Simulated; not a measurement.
# Ta2O6SrLi2, r2SCAN: a self-consistent calculation at fixed positions

Program: an electronic-structure code (development build), plane waves with its own PAW datasets. The cell is a crystal's, with a point defect. It was generated, and needn't be a real material.

## Input

Lengths are in Å, energies in eV and positions fractional. Keys for the starting density, mixing and convergence are left out.

```yaml
crystal:
  lattice:
    - [-0.107889, 3.889855, -0.072492]
    - [3.950872, -0.107889, 0.049975]
    - [1.806355, 2.057995, -8.623651]
  atoms:
    - { symbol: Ta, position: [0.408259, 0.394245, 0.227696] }
    - { symbol: Ta, position: [0.592469, 0.600823, 0.767976] }
    - { symbol: O, position: [0.259187, 0.269374, 0.43295] }
    - { symbol: O, position: [0.701169, 0.685612, 0.557264] }
    - { symbol: O, position: [0.605155, 0.10272, 0.803345] }
    - { symbol: O, position: [0.103342, 0.572659, 0.797734] }
    - { symbol: O, position: [0.397319, 0.891494, 0.201099] }
    - { symbol: O, position: [0.900821, 0.405239, 0.199989] }
    - { symbol: Sr, position: [0.950344, 0.034824, 0.009934] }
    - { symbol: Li, position: [0.763454, 0.303267, 0.51373] }
    - { symbol: Li, position: [0.254921, 0.743987, 0.503941] }
kpoints:
  mp_grid: { grid: [5, 5, 2], shift: [0.5, 0.5, 0.0] }
magnetization:
  spin_polarized: false
scf:
  occupations: { method: fermi_dirac }
  lower_state_search: "off"
hamiltonian:
  pseudopotentials: { kind: paw }
  xc: r2scan
total_charge: -2
basis:
  ecutwfc: 500
```

## Result

- Free energy: -27253.3323 eV per cell, -2477.5757 eV per atom (its zero depends on the PAW datasets)
- Energy extrapolated to zero smearing: -27253.2650 eV per cell
- Valence electrons: 80
- k-points at the start of the run: 26
- Spin: not polarised

Electrons near each atom are the smooth valence density's integral over a sphere (radii in Å: Ta 1.40, O 0.95, Sr 1.40, Li 1.40). The spheres may overlap, only waves up to 11 Å⁻¹ are summed, and the values aren't ionic charges.

| Atom | Electrons |
|---|---|
| Ta 1 | 12.63 |
| Ta 2 | 12.51 |
| O 3 | 5.95 |
| O 4 | 5.96 |
| O 5 | 5.87 |
| O 6 | 5.92 |
| O 7 | 5.90 |
| O 8 | 5.93 |
| Sr 9 | 8.36 |
| Li 10 | 4.29 |
| Li 11 | 3.49 |

Long-wave Fourier components of the smooth valence density, as its integral over the cell times exp(-iG·r), in electrons:

| h k l | d, Å | Re | Im |
|---|---|---|---|
| 0 0 1 | 8.606 | 2.95 | -0.57 |
| 0 0 2 | 4.303 | -15.8 | -1.21 |
| 0 1 0 | 3.866 | -11.8 | -2.26 |
| 0 1 1 | 3.825 | -5.37 | -3.01 |
| 1 0 1 | 3.819 | -7.66 | 1.20 |
| 1 0 0 | 3.759 | -9.83 | 1.58 |
| 0 1 -1 | 3.289 | 17.5 | -0.18 |
| 1 0 2 | 3.273 | 19.8 | 2.08 |
| 0 1 2 | 3.214 | 18.4 | 0.22 |
| 1 0 -1 | 3.162 | 15.6 | 2.24 |
| 0 0 3 | 2.869 | -21.4 | -0.61 |
| 1 -1 0 | 2.846 | 4.13 | 2.44 |
| 1 -1 1 | 2.739 | -5.74 | 2.27 |
| 1 1 1 | 2.696 | 3.45 | 3.35 |

This state isn't known to be the ground state.
